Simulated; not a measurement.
# Cr2O8S2, r2SCAN: a self-consistent calculation at fixed positions

Program: an electronic-structure code (development build), plane waves with its own PAW datasets. The cell is a known structure type with other elements put in, at an estimated volume. It was generated, and needn't be a real material.

## Input

Lengths are in Å, energies in eV and positions fractional. Keys for the starting density, mixing and convergence are left out.

```yaml
crystal:
  lattice:
    - [2.57445676, 3.91636993, 0.0]
    - [2.57445676, -3.91636993, 0.0]
    - [0.0, 0.0, -6.33051635]
  atoms:
    - { symbol: Cr, position: [0.0, 0.0, 0.0] }
    - { symbol: Cr, position: [0.0, 0.0, 0.5] }
    - { symbol: O, position: [0.25, 0.75, 0.98] }
    - { symbol: O, position: [0.75, 0.25, 0.48] }
    - { symbol: O, position: [0.75, 0.25, 0.02] }
    - { symbol: O, position: [0.25, 0.75, 0.52] }
    - { symbol: S, position: [0.35, 0.65, 0.75] }
    - { symbol: S, position: [0.65, 0.35, 0.25] }
    - { symbol: O, position: [0.722, 0.778, 0.75] }
    - { symbol: O, position: [0.278, 0.222, 0.25] }
    - { symbol: O, position: [0.778, 0.722, 0.25] }
    - { symbol: O, position: [0.222, 0.278, 0.75] }
kpoints:
  mp_grid: { grid: [4, 4, 3], shift: [0.0, 0.0, 0.0] }
magnetization:
  spin_polarized: false
scf:
  occupations: { method: fermi_dirac }
  lower_state_search: "off"
hamiltonian:
  pseudopotentials: { kind: paw }
  xc: r2scan
basis:
  ecutwfc: 500
```

## Result

- Free energy: -13116.2164 eV per cell, -1093.0180 eV per atom (its zero depends on the PAW datasets)
- Energy extrapolated to zero smearing: -13115.9983 eV per cell
- Valence electrons: 88
- k-points at the start of the run: 14
- Spin: not polarised

Electrons near each atom are the smooth valence density's integral over a sphere (radii in Å: Cr 1.40, O 0.95, S 1.32). The spheres may overlap, only waves up to 11 Å⁻¹ are summed, and the values aren't ionic charges.

| Atom | Electrons |
|---|---|
| Cr 1 | 13.85 |
| Cr 2 | 13.85 |
| O 3 | 5.74 |
| O 4 | 5.74 |
| O 5 | 5.74 |
| O 6 | 5.74 |
| S 7 | 7.64 |
| S 8 | 7.64 |
| O 9 | 5.86 |
| O 10 | 5.86 |
| O 11 | 5.86 |
| O 12 | 5.86 |

Long-wave Fourier components of the smooth valence density, as its integral over the cell times exp(-iG·r), in electrons:

| h k l | d, Å | Re | Im |
|---|---|---|---|
| 0 1 0 | 4.303 | 18.1 | 0.00 |
| 1 0 0 | 4.303 | 18.1 | 0.00 |
| 1 -1 0 | 3.916 | 18.1 | 0.00 |
| 0 1 1 | 3.558 | -7.04 | 0.00 |
| 0 1 -1 | 3.558 | 7.04 | 0.00 |
| 1 0 1 | 3.558 | 7.04 | 0.00 |
| 1 0 -1 | 3.558 | -7.04 | 0.00 |
| 1 -1 1 | 3.330 | -11.4 | 0.00 |
| 1 -1 -1 | 3.330 | 11.4 | 0.00 |
| 0 0 2 | 3.165 | 13.9 | 0.00 |
| 1 1 0 | 2.575 | 19.9 | 0.00 |
| 0 1 2 | 2.550 | 18.6 | 0.00 |
| 0 1 -2 | 2.550 | 18.6 | 0.00 |
| 1 0 2 | 2.550 | 18.6 | 0.00 |

This state isn't known to be the ground state.
